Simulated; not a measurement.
# FeBr6Rb2K, a composed functional: a self-consistent calculation at fixed positions

Program: an electronic-structure code (development build), plane waves with its own PAW datasets. The cell is a known structure type with other elements put in, then strained and with its atoms displaced. It was generated, and needn't be a real material.

## Input

Lengths are in Å, energies in eV and positions fractional. Keys for the starting density, mixing and convergence are left out.

```yaml
crystal:
  lattice:
    - [0.035727, 5.362765, 5.471188]
    - [5.320617, 0.025181, 5.481734]
    - [5.282838, 5.335531, 0.06296]
  atoms:
    - { symbol: Fe, position: [0.974101, 0.029059, 0.982427] }
    - { symbol: Br, position: [0.79624, 0.194785, 0.22095] }
    - { symbol: Br, position: [0.232195, 0.788993, 0.186825] }
    - { symbol: Br, position: [0.200295, 0.78052, 0.776875] }
    - { symbol: Br, position: [0.793276, 0.225125, 0.751485] }
    - { symbol: Br, position: [0.215385, 0.193768, 0.786969] }
    - { symbol: Br, position: [0.787907, 0.780339, 0.212659] }
    - { symbol: Rb, position: [0.27535, 0.263789, 0.198946] }
    - { symbol: Rb, position: [0.763434, 0.746954, 0.743978] }
    - { symbol: K, position: [0.529684, 0.473728, 0.492132] }
kpoints:
  mp_grid: { grid: [3, 3, 3], shift: [0.5, 0.5, 0.5] }
magnetization:
  spin_polarized: false
scf:
  occupations: { method: fermi_dirac }
  lower_state_search: "off"
hamiltonian:
  pseudopotentials: { kind: paw }
  xc: { exchange: pbe, correlation: lda }
basis:
  ecutwfc: 420
```

## Result

- Free energy: -29633.0694 eV per cell, -2963.3069 eV per atom (its zero depends on the PAW datasets)
- Energy extrapolated to zero smearing: -29632.9411 eV per cell
- Valence electrons: 85
- k-points at the start of the run: 14
- Spin: not polarised

Electrons near each atom are the smooth valence density's integral over a sphere (radii in Å: Fe 1.40, Br 1.40, Rb 1.40, K 1.40). The spheres may overlap, only waves up to 11 Å⁻¹ are summed, and the values aren't ionic charges.

| Atom | Electrons |
|---|---|
| Fe 1 | 16.40 |
| Br 2 | 6.32 |
| Br 3 | 6.16 |
| Br 4 | 6.19 |
| Br 5 | 6.29 |
| Br 6 | 6.26 |
| Br 7 | 6.19 |
| Rb 8 | 7.44 |
| Rb 9 | 7.44 |
| K 10 | 7.91 |

Long-wave Fourier components of the smooth valence density, as its integral over the cell times exp(-iG·r), in electrons:

| h k l | d, Å | Re | Im |
|---|---|---|---|
| 1 1 1 | 6.229 | 13.1 | 1.64 |
| 0 1 0 | 6.191 | 14.5 | -3.32 |
| 1 0 0 | 6.174 | 14.6 | 3.56 |
| 0 0 1 | 6.133 | 15.8 | 2.02 |
| 1 1 0 | 5.444 | 20.1 | 0.58 |
| 1 0 1 | 5.336 | 18.9 | 1.06 |
| 0 1 1 | 5.284 | 19.4 | 0.21 |
| 2 1 1 | 3.830 | 22.0 | 1.67 |
| 1 2 1 | 3.818 | 23.0 | -2.31 |
| 0 1 -1 | 3.793 | 21.9 | -3.43 |
| 1 0 -1 | 3.766 | 21.6 | -5.96 |
| 1 -1 0 | 3.756 | 21.7 | 1.31 |
| 1 1 2 | 3.754 | 21.6 | 2.94 |
| 2 2 1 | 3.289 | 3.40 | 0.26 |

This state isn't known to be the ground state.
